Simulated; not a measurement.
# O2Sm2I2, a composed functional: a self-consistent calculation at fixed positions

Program: an electronic-structure code (development build), plane waves with its own PAW datasets. The cell is a known structure type with other elements put in, at an estimated volume. It was generated, and needn't be a real material.

## Input

Lengths are in Å, energies in eV and positions fractional. Keys for the starting density, mixing and convergence are left out.

```yaml
crystal:
  lattice:
    - [4.112619, 0.0, 0.0]
    - [0.0, 4.112619, 0.0]
    - [0.0, 0.0, 9.332834]
  atoms:
    - { symbol: O, position: [0.0, 0.0, 0.0] }
    - { symbol: O, position: [0.5, 0.5, 0.0] }
    - { symbol: Sm, position: [0.0, 0.5, 0.1311], spin: 5.0 }
    - { symbol: Sm, position: [0.5, 0.0, 0.8689], spin: 5.0 }
    - { symbol: I, position: [0.0, 0.5, 0.6699] }
    - { symbol: I, position: [0.5, 0.0, 0.3301] }
kpoints:
  mp_grid: { grid: [5, 5, 2], shift: [0, 0, 0] }
magnetization:
  spin_polarized: true
scf:
  occupations: { method: gaussian, width: 0.2898 }
hamiltonian:
  pseudopotentials: { kind: paw }
  xc:
    exchange: hjs_pbesol
    correlation: pbesol
    exx: { coeff: 0.325, omega: 0.224 }
basis:
  ecutwfc: 420
```

## Result

- Free energy: -32433.9523 eV per cell, -5405.6587 eV per atom (its zero depends on the PAW datasets)
- Energy extrapolated to zero smearing: -32433.9523 eV per cell
- Valence electrons: 78
- k-points at the start of the run: 12
- Spin: collinear
- Total spin moment of the cell: about 10.0 μB

Electrons near each atom are the smooth valence density's integral over a sphere (radii in Å: O 0.95, Sm 1.40, I 1.40). The spheres may overlap, only waves up to 11 Å⁻¹ are summed, and the values aren't ionic charges. The spin moments are the program's own, from other spheres that don't overlap.

| Atom | Electrons | Spin moment, μB |
|---|---|---|
| O 1 | 5.70 | -0.04 |
| O 2 | 5.70 | -0.04 |
| Sm 3 | 13.45 | 4.93 |
| Sm 4 | 13.45 | 4.93 |
| I 5 | 15.14 | -0.01 |
| I 6 | 15.14 | -0.01 |

Long-wave Fourier components of the smooth valence density, as its integral over the cell times exp(-iG·r), in electrons:

| h k l | d, Å | Re | Im |
|---|---|---|---|
| 0 0 1 | 9.333 | 16.3 | 0.00 |
| 0 0 2 | 4.666 | -5.05 | 0.00 |
| 0 1 1 | 3.763 | 0.01 | -6.07 |
| 0 1 -1 | 3.763 | 0.00 | 6.07 |
| 1 0 1 | 3.763 | 0.00 | 6.07 |
| 1 0 -1 | 3.763 | 0.01 | -6.07 |
| 0 0 3 | 3.111 | 16.3 | 0.00 |
| 0 1 2 | 3.085 | 0.00 | 35.0 |
| 0 1 -2 | 3.085 | 0.00 | -35.0 |
| 1 0 2 | 3.085 | 0.00 | -35.0 |
| 1 0 -2 | 3.085 | 0.00 | 35.0 |
| 1 1 0 | 2.908 | -27.2 | -0.01 |
| 1 -1 0 | 2.908 | -27.2 | 0.00 |
| 1 1 1 | 2.776 | 6.98 | -0.01 |

This state isn't known to be the ground state. An open f shell has many self-consistent states, and a run often ends in a higher one.
